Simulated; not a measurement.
# Ru4Si4Lu4, a composed functional: a self-consistent calculation at fixed positions

Program: an electronic-structure code (development build), plane waves with its own PAW datasets. The cell is a known structure type with other elements put in, at an estimated volume. It was generated, and needn't be a real material.

## Input

Lengths are in Å, energies in eV and positions fractional. Keys for the starting density, mixing and convergence are left out.

```yaml
crystal:
  lattice:
    - [6.709419, 0.0, 0.0]
    - [0.0, 4.158844, 0.0]
    - [0.0, 0.0, 7.133213]
  atoms:
    - { symbol: Ru, position: [0.158, 0.25, 0.562] }
    - { symbol: Ru, position: [0.342, 0.75, 0.062] }
    - { symbol: Ru, position: [0.658, 0.25, 0.938] }
    - { symbol: Ru, position: [0.842, 0.75, 0.438] }
    - { symbol: Si, position: [0.794, 0.25, 0.612] }
    - { symbol: Si, position: [0.706, 0.75, 0.112] }
    - { symbol: Si, position: [0.294, 0.25, 0.888] }
    - { symbol: Si, position: [0.206, 0.75, 0.388] }
    - { symbol: Lu, position: [0.495, 0.25, 0.309] }
    - { symbol: Lu, position: [0.005, 0.75, 0.809] }
    - { symbol: Lu, position: [0.995, 0.25, 0.191] }
    - { symbol: Lu, position: [0.505, 0.75, 0.691] }
kpoints:
  mp_grid: { grid: [3, 4, 3], shift: [0.0, 0.0, 0.0] }
magnetization:
  spin_polarized: false
scf:
  occupations: { method: fermi_dirac }
  lower_state_search: "off"
hamiltonian:
  pseudopotentials: { kind: paw }
  xc: { exchange: { pbe: 0.43, rpbe: 0.57 }, correlation: pbe }
basis:
  ecutwfc: 420
```

## Result

- Free energy: -85049.0816 eV per cell, -7087.4235 eV per atom (its zero depends on the PAW datasets)
- Energy extrapolated to zero smearing: -85048.9680 eV per cell
- Valence electrons: 180
- k-points at the start of the run: 12
- Spin: not polarised

Electrons near each atom are the smooth valence density's integral over a sphere (radii in Å: Ru 1.40, Si 1.40, Lu 1.40). The spheres may overlap, only waves up to 11 Å⁻¹ are summed, and the values aren't ionic charges.

| Atom | Electrons |
|---|---|
| Ru 1 | 15.44 |
| Ru 2 | 15.44 |
| Ru 3 | 15.44 |
| Ru 4 | 15.44 |
| Si 5 | 3.82 |
| Si 6 | 3.82 |
| Si 7 | 3.82 |
| Si 8 | 3.82 |
| Lu 9 | 23.07 |
| Lu 10 | 23.07 |
| Lu 11 | 23.07 |
| Lu 12 | 23.07 |

Long-wave Fourier components of the smooth valence density, as its integral over the cell times exp(-iG·r), in electrons:

| h k l | d, Å | Re | Im |
|---|---|---|---|
| 1 0 1 | 4.887 | 2.10 | 0.00 |
| 1 0 -1 | 4.887 | 2.10 | 0.00 |
| 0 1 1 | 3.593 | -49.2 | 0.00 |
| 0 1 -1 | 3.593 | 49.2 | 0.00 |
| 0 0 2 | 3.567 | -22.9 | 0.00 |
| 2 0 0 | 3.355 | 50.7 | 0.00 |
| 1 1 1 | 3.167 | 28.7 | 0.00 |
| 1 1 -1 | 3.167 | 28.7 | 0.00 |
| 1 -1 1 | 3.167 | -28.7 | 0.00 |
| 1 -1 -1 | 3.167 | -28.7 | 0.00 |
| 1 0 2 | 3.149 | -17.6 | 0.00 |
| 1 0 -2 | 3.149 | 17.6 | 0.00 |
| 2 0 1 | 3.036 | 16.1 | 0.00 |
| 2 0 -1 | 3.036 | -16.1 | 0.00 |

This state isn't known to be the ground state.
